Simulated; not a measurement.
# SSc, revPBE: a self-consistent calculation at fixed positions

Program: an electronic-structure code (development build), plane waves with its own PAW datasets. The cell is a known structure type with other elements put in, at an estimated volume. It was generated, and needn't be a real material.

## Input

Lengths are in Å, energies in eV and positions fractional. Keys for the starting density, mixing and convergence are left out.

```yaml
crystal:
  lattice:
    - [0.0, 2.660296, 2.660296]
    - [2.660296, 0.0, 2.660296]
    - [2.660296, 2.660296, 0.0]
  atoms:
    - { symbol: S, position: [0.5, 0.5, 0.5] }
    - { symbol: Sc, position: [0.0, 0.0, 0.0] }
kpoints:
  mp_grid: { grid: [6, 6, 6], shift: [0.0, 0.0, 0.0] }
magnetization:
  spin_polarized: false
scf:
  occupations: { method: fermi_dirac, width: 0.0617 }
  lower_state_search: "off"
hamiltonian:
  pseudopotentials: { kind: paw }
  xc: revpbe
basis:
  ecutwfc: 420
```

## Result

- Free energy: -3047.1309 eV per cell, -1523.5654 eV per atom (its zero depends on the PAW datasets)
- Energy extrapolated to zero smearing: -3047.1252 eV per cell
- Valence electrons: 17
- k-points at the start of the run: 16
- Spin: not polarised

Electrons near each atom are the smooth valence density's integral over a sphere (radii in Å: S 1.32, Sc 1.40). The spheres may overlap, only waves up to 11 Å⁻¹ are summed, and the values aren't ionic charges.

| Atom | Electrons |
|---|---|
| S 1 | 5.49 |
| Sc 2 | 9.56 |

Long-wave Fourier components of the smooth valence density, as its integral over the cell times exp(-iG·r), in electrons:

| h k l | d, Å | Re | Im |
|---|---|---|---|
| 0 0 1 | 3.072 | 3.68 | 0.00 |
| 0 1 0 | 3.072 | 3.68 | 0.00 |
| 1 0 0 | 3.072 | 3.68 | 0.00 |
| 1 1 1 | 3.072 | 3.68 | 0.00 |
| 0 1 1 | 2.660 | 7.75 | 0.00 |
| 1 0 1 | 2.660 | 7.75 | 0.00 |
| 1 1 0 | 2.660 | 7.75 | 0.00 |
| 1 2 1 | 1.881 | 4.31 | 0.00 |
| 2 1 1 | 1.881 | 4.31 | 0.00 |
| 0 1 -1 | 1.881 | 4.31 | 0.00 |
| 1 0 -1 | 1.881 | 4.31 | 0.00 |
| 1 1 2 | 1.881 | 4.31 | 0.00 |
| 1 -1 0 | 1.881 | 4.31 | 0.00 |
| 0 1 2 | 1.604 | 2.74 | 0.00 |

This state isn't known to be the ground state.
